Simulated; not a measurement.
# Ba3Zn2In4, PBE: a self-consistent calculation at fixed positions

Program: an electronic-structure code (development build), plane waves with its own PAW datasets. The cell is a known structure type with other elements put in, then strained and with its atoms displaced. It was generated, and needn't be a real material.

## Input

Lengths are in Å, energies in eV and positions fractional. Keys for the starting density, mixing and convergence are left out.

```yaml
crystal:
  lattice:
    - [0.034549, 4.606995, 0.047488]
    - [8.586764, -2.23852, -0.125769]
    - [2.969337, -0.048334, -6.754541]
  atoms:
    - { symbol: Ba, position: [0.194481, 0.29018, 0.381066] }
    - { symbol: Ba, position: [0.849052, 0.650417, 0.572596] }
    - { symbol: Ba, position: [0.026043, 0.989996, 0.997819] }
    - { symbol: Zn, position: [0.321928, 0.672687, 0.952513] }
    - { symbol: Zn, position: [0.665523, 0.331937, 0.077037] }
    - { symbol: In, position: [0.230345, 0.453722, 0.849808] }
    - { symbol: In, position: [0.79965, 0.609052, 0.177371] }
    - { symbol: In, position: [0.493064, 0.976052, 0.682845] }
    - { symbol: In, position: [0.473352, 0.992383, 0.308271] }
kpoints:
  mp_grid: { grid: [4, 3, 3], shift: [0.0, 0.0, 0.0] }
magnetization:
  spin_polarized: false
scf:
  occupations: { method: fermi_dirac }
  lower_state_search: "off"
hamiltonian:
  pseudopotentials: { kind: paw }
  xc: pbe
basis:
  ecutwfc: 420
```

## Result

- Free energy: -46877.4350 eV per cell, -5208.6039 eV per atom (its zero depends on the PAW datasets)
- Energy extrapolated to zero smearing: -46877.3199 eV per cell
- Valence electrons: 106
- k-points at the start of the run: 19
- Spin: not polarised

Electrons near each atom are the smooth valence density's integral over a sphere (radii in Å: Ba 1.40, Zn 1.40, In 1.40). The spheres may overlap, only waves up to 11 Å⁻¹ are summed, and the values aren't ionic charges.

| Atom | Electrons |
|---|---|
| Ba 1 | 7.44 |
| Ba 2 | 7.46 |
| Ba 3 | 7.47 |
| Zn 4 | 11.48 |
| Zn 5 | 11.27 |
| In 6 | 11.71 |
| In 7 | 11.62 |
| In 8 | 11.59 |
| In 9 | 11.59 |

Long-wave Fourier components of the smooth valence density, as its integral over the cell times exp(-iG·r), in electrons:

| h k l | d, Å | Re | Im |
|---|---|---|---|
| 0 1 0 | 7.834 | -6.43 | 5.84 |
| 0 0 1 | 6.718 | 18.5 | -4.93 |
| 0 1 1 | 6.631 | -22.7 | 0.68 |
| 1 0 0 | 4.446 | -13.8 | -4.56 |
| 1 -1 0 | 4.393 | -13.2 | -3.70 |
| 0 1 -1 | 4.297 | -9.90 | 1.93 |
| 0 2 1 | 4.229 | -4.91 | 8.23 |
| 1 -1 -1 | 3.929 | 19.3 | 5.79 |
| 0 2 0 | 3.917 | 16.1 | -1.76 |
| 1 0 1 | 3.885 | 17.2 | -3.04 |
| 0 1 2 | 3.688 | -4.90 | -0.12 |
| 1 0 -1 | 3.552 | -13.6 | -2.29 |
| 1 1 1 | 3.494 | 18.3 | 7.52 |
| 1 1 0 | 3.493 | -13.4 | -0.66 |

This state isn't known to be the ground state.
